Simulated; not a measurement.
# Sn2Zr6, r2SCAN: a self-consistent calculation at fixed positions

Program: an electronic-structure code (development build), plane waves with its own PAW datasets. The cell is strained, with displaced atoms. It was generated, and needn't be a real material.

## Input

Lengths are in Å, energies in eV and positions fractional. Keys for the starting density, mixing and convergence are left out.

```yaml
crystal:
  lattice:
    - [5.89868, -0.033602, -0.081239]
    - [-0.033602, 5.716018, 0.029567]
    - [-0.081239, 0.029567, 5.806548]
  atoms:
    - { symbol: Sn, position: [0.051664, 0.997358, 0.086099] }
    - { symbol: Sn, position: [0.46973, 0.496111, 0.486584] }
    - { symbol: Zr, position: [0.253417, 0.004596, 0.467755] }
    - { symbol: Zr, position: [0.548671, 0.780233, 0.018039] }
    - { symbol: Zr, position: [0.758128, 0.015261, 0.475261] }
    - { symbol: Zr, position: [0.446569, 0.270748, 0.980622] }
    - { symbol: Zr, position: [0.047091, 0.485079, 0.690823] }
    - { symbol: Zr, position: [0.974603, 0.445901, 0.213814] }
kpoints:
  mp_grid: { grid: [3, 3, 3], shift: [0.0, 0.5, 0.0] }
magnetization:
  spin_polarized: false
scf:
  occupations: { method: gaussian, width: 0.0546 }
  lower_state_search: "off"
hamiltonian:
  pseudopotentials: { kind: paw }
  xc: r2scan
basis:
  ecutwfc: 500
```

## Result

- Free energy: -37247.1491 eV per cell, -4655.8936 eV per atom (its zero depends on the PAW datasets)
- Energy extrapolated to zero smearing: -37247.1388 eV per cell
- Valence electrons: 100
- k-points at the start of the run: 14
- Spin: not polarised

Electrons near each atom are the smooth valence density's integral over a sphere (radii in Å: Sn 1.40, Zr 1.40). The spheres may overlap, only waves up to 11 Å⁻¹ are summed, and the values aren't ionic charges.

| Atom | Electrons |
|---|---|
| Sn 1 | 12.61 |
| Sn 2 | 12.38 |
| Zr 3 | 10.17 |
| Zr 4 | 9.94 |
| Zr 5 | 9.99 |
| Zr 6 | 10.04 |
| Zr 7 | 10.00 |
| Zr 8 | 10.07 |

Long-wave Fourier components of the smooth valence density, as its integral over the cell times exp(-iG·r), in electrons:

| h k l | d, Å | Re | Im |
|---|---|---|---|
| 1 0 0 | 5.897 | 0.35 | -7.72 |
| 0 0 1 | 5.805 | -2.82 | -11.0 |
| 0 1 0 | 5.715 | 1.17 | -5.59 |
| 1 0 -1 | 4.195 | 0.15 | 4.89 |
| 1 -1 0 | 4.128 | 8.78 | 3.54 |
| 0 1 1 | 4.093 | 4.79 | -6.71 |
| 1 1 0 | 4.081 | 0.26 | -2.47 |
| 1 0 1 | 4.081 | 3.84 | -4.81 |
| 0 1 -1 | 4.052 | 5.05 | 8.60 |
| 1 -1 -1 | 3.407 | 4.66 | 0.00 |
| 1 1 -1 | 3.357 | 1.93 | 0.66 |
| 1 -1 1 | 3.322 | 1.68 | -8.16 |
| 1 1 1 | 3.320 | -12.8 | -10.1 |
| 2 0 0 | 2.948 | 22.1 | -2.21 |

This state isn't known to be the ground state.
